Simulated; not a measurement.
# PtOs2Br6, PBE: a self-consistent calculation at fixed positions

Program: an electronic-structure code (development build), plane waves with its own PAW datasets. The cell is a known structure type with other elements put in, at an estimated volume. It was generated, and needn't be a real material.

## Input

Lengths are in Å, energies in eV and positions fractional. Keys for the starting density, mixing and convergence are left out.

```yaml
crystal:
  lattice:
    - [0.0, 4.820829, 4.820829]
    - [4.820829, 0.0, 4.820829]
    - [4.820829, 4.820829, 0.0]
  atoms:
    - { symbol: Pt, position: [0.0, 0.0, 0.0] }
    - { symbol: Os, position: [0.25, 0.25, 0.25] }
    - { symbol: Os, position: [0.75, 0.75, 0.75] }
    - { symbol: Br, position: [0.76, 0.24, 0.24] }
    - { symbol: Br, position: [0.24, 0.76, 0.24] }
    - { symbol: Br, position: [0.24, 0.76, 0.76] }
    - { symbol: Br, position: [0.76, 0.24, 0.76] }
    - { symbol: Br, position: [0.24, 0.24, 0.76] }
    - { symbol: Br, position: [0.76, 0.76, 0.24] }
kpoints:
  mp_grid: { grid: [3, 3, 3], shift: [0.0, 0.0, 0.0] }
magnetization:
  spin_polarized: false
scf:
  occupations: { method: fermi_dirac }
  lower_state_search: "off"
hamiltonian:
  pseudopotentials: { kind: paw }
  xc: pbe
basis:
  ecutwfc: 420
```

## Result

- Free energy: -51976.4997 eV per cell, -5775.1666 eV per atom (its zero depends on the PAW datasets)
- Energy extrapolated to zero smearing: -51976.0946 eV per cell
- Valence electrons: 92
- k-points at the start of the run: 4
- Spin: not polarised

Electrons near each atom are the smooth valence density's integral over a sphere (radii in Å: Pt 1.40, Os 1.40, Br 1.40). The spheres may overlap, only waves up to 11 Å⁻¹ are summed, and the values aren't ionic charges.

| Atom | Electrons |
|---|---|
| Pt 1 | 17.74 |
| Os 2 | 14.12 |
| Os 3 | 14.12 |
| Br 4 | 6.17 |
| Br 5 | 6.17 |
| Br 6 | 6.17 |
| Br 7 | 6.17 |
| Br 8 | 6.17 |
| Br 9 | 6.17 |

Long-wave Fourier components of the smooth valence density, as its integral over the cell times exp(-iG·r), in electrons:

| h k l | d, Å | Re | Im |
|---|---|---|---|
| 0 0 1 | 5.567 | 17.3 | 0.00 |
| 0 1 0 | 5.567 | 17.3 | 0.00 |
| 1 0 0 | 5.567 | 17.3 | 0.00 |
| 1 1 1 | 5.567 | 17.3 | 0.00 |
| 0 1 1 | 4.821 | -0.95 | 0.00 |
| 1 0 1 | 4.821 | -0.95 | 0.00 |
| 1 1 0 | 4.821 | -0.95 | 0.00 |
| 0 1 -1 | 3.409 | 25.2 | 0.00 |
| 1 0 -1 | 3.409 | 25.2 | 0.00 |
| 1 1 2 | 3.409 | 25.2 | 0.00 |
| 1 2 1 | 3.409 | 25.2 | 0.00 |
| 1 -1 0 | 3.409 | 25.2 | 0.00 |
| 2 1 1 | 3.409 | 25.2 | 0.00 |
| 1 1 -1 | 2.907 | 10.2 | 0.00 |

This state isn't known to be the ground state.
